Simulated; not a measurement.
# S4GaCrCd, r2SCAN: a self-consistent calculation at fixed positions

Program: an electronic-structure code (development build), plane waves with its own PAW datasets. The cell is a known structure type with other elements put in, at an estimated volume. It was generated, and needn't be a real material.

## Input

Lengths are in Å, energies in eV and positions fractional. Keys for the starting density, mixing and convergence are left out.

```yaml
crystal:
  lattice:
    - [3.82849389, 0.0, 0.0]
    - [-1.91424694, 3.31557378, 0.0]
    - [0.0, 0.0, 12.44382732]
  atoms:
    - { symbol: S, position: [0.0, 0.0, 0.342] }
    - { symbol: S, position: [0.3333, 0.6667, 0.102] }
    - { symbol: Ga, position: [0.3333, 0.6667, 0.286] }
    - { symbol: Cr, position: [0.3333, 0.6667, 0.804], spin: 3.0 }
    - { symbol: Cd, position: [0.0, 0.0, 0.537] }
    - { symbol: S, position: [0.6667, 0.3333, 0.923] }
    - { symbol: S, position: [0.3333, 0.6667, 0.611] }
kpoints:
  mp_grid: { grid: [5, 5, 2], shift: [0.0, 0.0, 0.5] }
magnetization:
  spin_polarized: true
scf:
  occupations: { method: fermi_dirac, width: 0.1303 }
hamiltonian:
  pseudopotentials: { kind: paw }
  xc: r2scan
basis:
  ecutwfc: 500
```

## Result

- Free energy: -19065.8878 eV per cell, -2723.6983 eV per atom (its zero depends on the PAW datasets)
- Energy extrapolated to zero smearing: -19065.8093 eV per cell
- Valence electrons: 71
- k-points at the start of the run: 15
- Spin: collinear
- Total spin moment of the cell: about 2.9 μB

Electrons near each atom are the smooth valence density's integral over a sphere (radii in Å: S 1.32, Ga 1.40, Cr 1.40, Cd 1.40). The spheres may overlap, only waves up to 11 Å⁻¹ are summed, and the values aren't ionic charges. The spin moments are the program's own, from other spheres that don't overlap.

| Atom | Electrons | Spin moment, μB |
|---|---|---|
| S 1 | 5.52 | 0.00 |
| S 2 | 5.03 | -0.41 |
| Ga 3 | 12.27 | 0.01 |
| Cr 4 | 12.84 | 3.45 |
| Cd 5 | 19.05 | 0.01 |
| S 6 | 5.06 | -0.48 |
| S 7 | 5.59 | -0.01 |

Long-wave Fourier components of the smooth valence density, as its integral over the cell times exp(-iG·r), in electrons:

| h k l | d, Å | Re | Im |
|---|---|---|---|
| 0 0 1 | 12.444 | -14.9 | 3.12 |
| 0 0 2 | 6.222 | -0.94 | 3.63 |
| 0 0 3 | 4.148 | -10.4 | 15.5 |
| 0 1 0 | 3.316 | 3.13 | 19.5 |
| 1 0 0 | 3.316 | 3.13 | -19.5 |
| 1 -1 0 | 3.316 | 3.12 | 19.5 |
| 1 0 1 | 3.204 | -18.0 | 1.16 |
| 1 0 -1 | 3.204 | -16.1 | 1.31 |
| 0 1 1 | 3.204 | -16.1 | -1.31 |
| 0 1 -1 | 3.204 | -18.0 | -1.16 |
| 1 -1 1 | 3.204 | -16.1 | -1.31 |
| 1 -1 -1 | 3.204 | -18.0 | -1.16 |
| 0 0 4 | 3.111 | 7.85 | -29.5 |
| 0 1 2 | 2.926 | 14.8 | -20.4 |

This state isn't known to be the ground state.
